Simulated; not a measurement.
# Se4ZnGa2, r2SCAN: a self-consistent calculation at fixed positions

Program: an electronic-structure code (development build), plane waves with its own PAW datasets. The cell is a known structure type with other elements put in, at an estimated volume. It was generated, and needn't be a real material.

## Input

Lengths are in Å, energies in eV and positions fractional. Keys for the starting density, mixing and convergence are left out.

```yaml
crystal:
  lattice:
    - [0.0, 5.680523, 0.0]
    - [5.680523, 0.0, 0.0]
    - [2.840262, 2.840262, -5.384287]
  atoms:
    - { symbol: Se, position: [0.382, 0.361, 0.766] }
    - { symbol: Se, position: [0.639, 0.148, 0.234] }
    - { symbol: Se, position: [0.852, 0.873, 0.766] }
    - { symbol: Se, position: [0.127, 0.618, 0.234] }
    - { symbol: Zn, position: [0.25, 0.75, 0.5] }
    - { symbol: Ga, position: [0.75, 0.25, 0.5] }
    - { symbol: Ga, position: [0.0, 0.0, 0.0] }
kpoints:
  mp_grid: { grid: [4, 4, 4], shift: [0.0, 0.0, 0.0] }
magnetization:
  spin_polarized: false
scf:
  occupations: { method: fermi_dirac }
  lower_state_search: "off"
hamiltonian:
  pseudopotentials: { kind: paw }
  xc: r2scan
basis:
  ecutwfc: 500
```

## Result

- Free energy: -32824.0266 eV per cell, -4689.1467 eV per atom (its zero depends on the PAW datasets)
- Energy extrapolated to zero smearing: -32824.0266 eV per cell
- Valence electrons: 102
- k-points at the start of the run: 14
- Spin: not polarised

Electrons near each atom are the smooth valence density's integral over a sphere (radii in Å: Se 1.40, Zn 1.40, Ga 1.40). The spheres may overlap, only waves up to 11 Å⁻¹ are summed, and the values aren't ionic charges.

| Atom | Electrons |
|---|---|
| Se 1 | 15.13 |
| Se 2 | 15.13 |
| Se 3 | 15.13 |
| Se 4 | 15.13 |
| Zn 5 | 11.11 |
| Ga 6 | 12.16 |
| Ga 7 | 12.14 |

Long-wave Fourier components of the smooth valence density, as its integral over the cell times exp(-iG·r), in electrons:

| h k l | d, Å | Re | Im |
|---|---|---|---|
| 0 0 1 | 5.384 | -4.81 | 0.00 |
| 0 1 0 | 5.024 | 9.84 | -3.21 |
| 0 1 1 | 5.024 | 9.84 | 3.21 |
| 1 0 0 | 5.024 | 9.84 | 3.21 |
| 1 0 1 | 5.024 | 9.84 | -3.21 |
| 1 1 1 | 4.017 | -9.62 | 0.00 |
| 1 -1 0 | 4.017 | -9.62 | 0.00 |
| 1 1 0 | 3.220 | 27.4 | 45.2 |
| 1 1 2 | 3.220 | 27.4 | -45.2 |
| 1 -1 1 | 3.220 | 27.4 | 45.2 |
| 1 -1 -1 | 3.220 | 27.4 | -45.2 |
| 0 1 2 | 3.034 | 9.66 | 1.75 |
| 0 1 -1 | 3.034 | 9.66 | -1.75 |
| 1 0 2 | 3.034 | 9.66 | -1.75 |

This state isn't known to be the ground state.
